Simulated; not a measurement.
# OsCe7O16, PBE: a self-consistent calculation at fixed positions

Program: an electronic-structure code (development build), plane waves with its own PAW datasets. The cell is a crystal's, with a point defect. It was generated, and needn't be a real material.

## Input

Lengths are in Å, energies in eV and positions fractional. Keys for the starting density, mixing and convergence are left out.

```yaml
crystal:
  lattice:
    - [0.0, 5.48817375, 5.48817375]
    - [5.48817375, 0.0, 5.48817375]
    - [5.48817375, 5.48817375, 0.0]
  atoms:
    - { symbol: Os, position: [0.0, 0.0, 0.0], spin: 4.0 }
    - { symbol: Ce, position: [0.0, 0.0, 0.5] }
    - { symbol: Ce, position: [0.0, 0.5, 0.0] }
    - { symbol: Ce, position: [0.0, 0.5, 0.5] }
    - { symbol: Ce, position: [0.5, 0.0, 0.0] }
    - { symbol: Ce, position: [0.5, 0.0, 0.5] }
    - { symbol: Ce, position: [0.5, 0.5, 0.0] }
    - { symbol: Ce, position: [0.5, 0.5, 0.5] }
    - { symbol: O, position: [0.125, 0.125, 0.125] }
    - { symbol: O, position: [0.125, 0.125, 0.625] }
    - { symbol: O, position: [0.125, 0.625, 0.125] }
    - { symbol: O, position: [0.125, 0.625, 0.625] }
    - { symbol: O, position: [0.625, 0.125, 0.125] }
    - { symbol: O, position: [0.625, 0.125, 0.625] }
    - { symbol: O, position: [0.625, 0.625, 0.125] }
    - { symbol: O, position: [0.625, 0.625, 0.625] }
    - { symbol: O, position: [0.375, 0.375, 0.375] }
    - { symbol: O, position: [0.375, 0.375, 0.875] }
    - { symbol: O, position: [0.375, 0.875, 0.375] }
    - { symbol: O, position: [0.375, 0.875, 0.875] }
    - { symbol: O, position: [0.875, 0.375, 0.375] }
    - { symbol: O, position: [0.875, 0.375, 0.875] }
    - { symbol: O, position: [0.875, 0.875, 0.375] }
    - { symbol: O, position: [0.875, 0.875, 0.875] }
kpoints:
  mp_grid: { grid: [3, 3, 3], shift: [0.0, 0.0, 0.0] }
magnetization:
  spin_polarized: true
scf:
  occupations: { method: fermi_dirac, width: 0.038 }
hamiltonian:
  pseudopotentials: { kind: paw }
  xc: pbe
basis:
  ecutwfc: 420
```

## Result

- Free energy: -66524.0060 eV per cell, -2771.8336 eV per atom (its zero depends on the PAW datasets)
- Energy extrapolated to zero smearing: -66524.0060 eV per cell
- Valence electrons: 196
- k-points at the start of the run: 4
- Spin: collinear, with every site's spin moment under 0.01 μB

Electrons near each atom are the smooth valence density's integral over a sphere (radii in Å: Os 1.40, Ce 1.40, O 0.95). The spheres may overlap, only waves up to 11 Å⁻¹ are summed, and the values aren't ionic charges.

| Atom | Electrons |
|---|---|
| Os 1 | 14.06 |
| Ce 2 | 9.38 |
| Ce 3 | 9.38 |
| Ce 4 | 9.38 |
| Ce 5 | 9.38 |
| Ce 6 | 9.38 |
| Ce 7 | 9.38 |
| Ce 8 | 9.38 |
| O 9 | 5.61 |
| O 10 | 5.61 |
| O 11 | 5.61 |
| O 12 | 5.66 |
| O 13 | 5.61 |
| O 14 | 5.66 |
| O 15 | 5.66 |
| O 16 | 5.66 |
| O 17 | 5.66 |
| O 18 | 5.66 |
| O 19 | 5.66 |
| O 20 | 5.61 |
| O 21 | 5.66 |
| O 22 | 5.61 |
| O 23 | 5.61 |
| O 24 | 5.61 |

Long-wave Fourier components of the smooth valence density, as its integral over the cell times exp(-iG·r), in electrons:

| h k l | d, Å | Re | Im |
|---|---|---|---|
| 0 1 0 | 6.337 | 4.37 | 0.00 |
| 1 0 0 | 6.337 | 4.37 | 0.00 |
| 0 0 1 | 6.337 | 4.37 | 0.00 |
| 1 1 1 | 6.337 | 4.37 | 0.00 |
| 0 1 1 | 5.488 | 4.51 | 0.00 |
| 1 0 1 | 5.488 | 4.51 | 0.00 |
| 1 1 0 | 5.488 | 4.51 | 0.00 |
| 1 -1 0 | 3.881 | 4.40 | 0.00 |
| 0 1 -1 | 3.881 | 4.40 | 0.00 |
| 1 0 -1 | 3.881 | 4.40 | 0.00 |
| 1 2 1 | 3.881 | 4.40 | 0.00 |
| 2 1 1 | 3.881 | 4.40 | 0.00 |
| 1 1 2 | 3.881 | 4.40 | 0.00 |
| 0 2 1 | 3.309 | 4.50 | 0.00 |

This state isn't known to be the ground state. An open f shell has many self-consistent states, and a run often ends in a higher one.
